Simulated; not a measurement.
# Ti2Sb2O6, PBEsol: a self-consistent calculation at fixed positions

Program: an electronic-structure code (development build), plane waves with its own PAW datasets. The cell is a known structure type with other elements put in, at an estimated volume. It was generated, and needn't be a real material.

## Input

Lengths are in Å, energies in eV and positions fractional. Keys for the starting density, mixing and convergence are left out.

```yaml
crystal:
  lattice:
    - [1.933295, -4.518328, 0.0]
    - [1.933295, -1.845555, -4.124227]
    - [4.313284, 4.518328, 0.0]
  atoms:
    - { symbol: Ti, position: [0.712, 0.644, 0.068] }
    - { symbol: Ti, position: [0.288, 0.356, 0.932] }
    - { symbol: Sb, position: [0.322, 0.839, 0.483] }
    - { symbol: Sb, position: [0.678, 0.161, 0.517] }
    - { symbol: O, position: [0.75, 0.77, 0.66] }
    - { symbol: O, position: [0.14, 0.09, 0.66] }
    - { symbol: O, position: [0.43, 0.48, 0.66] }
    - { symbol: O, position: [0.25, 0.23, 0.34] }
    - { symbol: O, position: [0.86, 0.91, 0.34] }
    - { symbol: O, position: [0.57, 0.52, 0.34] }
kpoints:
  mp_grid: { grid: [5, 5, 3], shift: [0.0, 0.0, 0.5] }
magnetization:
  spin_polarized: false
scf:
  occupations: { method: fermi_dirac }
  lower_state_search: "off"
hamiltonian:
  pseudopotentials: { kind: paw }
  xc: pbesol
basis:
  ecutwfc: 420
```

## Result

- Free energy: -21118.8246 eV per cell, -2111.8825 eV per atom (its zero depends on the PAW datasets)
- Energy extrapolated to zero smearing: -21118.7248 eV per cell
- Valence electrons: 90
- k-points at the start of the run: 38
- Spin: not polarised

Electrons near each atom are the smooth valence density's integral over a sphere (radii in Å: Ti 1.40, Sb 1.40, O 0.95). The spheres may overlap, only waves up to 11 Å⁻¹ are summed, and the values aren't ionic charges.

| Atom | Electrons |
|---|---|
| Ti 1 | 10.79 |
| Ti 2 | 10.79 |
| Sb 3 | 15.49 |
| Sb 4 | 15.49 |
| O 5 | 5.95 |
| O 6 | 5.95 |
| O 7 | 5.95 |
| O 8 | 5.95 |
| O 9 | 5.95 |
| O 10 | 5.95 |

Long-wave Fourier components of the smooth valence density, as its integral over the cell times exp(-iG·r), in electrons:

| h k l | d, Å | Re | Im |
|---|---|---|---|
| 0 0 1 | 5.565 | -23.7 | 0.00 |
| 0 1 0 | 4.124 | 0.14 | 0.00 |
| 1 0 -1 | 4.124 | 0.14 | 0.00 |
| 1 1 0 | 4.124 | 0.14 | 0.00 |
| 0 1 1 | 3.792 | -15.6 | 0.00 |
| 1 0 0 | 3.792 | -15.6 | 0.00 |
| 1 1 -1 | 3.792 | -15.6 | 0.00 |
| 0 1 -1 | 2.980 | -21.1 | 0.00 |
| 1 0 -2 | 2.980 | -21.1 | 0.00 |
| 1 1 1 | 2.980 | -21.1 | 0.00 |
| 0 0 2 | 2.783 | 14.9 | 0.00 |
| 1 1 -2 | 2.627 | 10.4 | 0.00 |
| 0 1 2 | 2.627 | 10.4 | 0.00 |
| 1 0 1 | 2.627 | 10.4 | 0.00 |

This state isn't known to be the ground state.
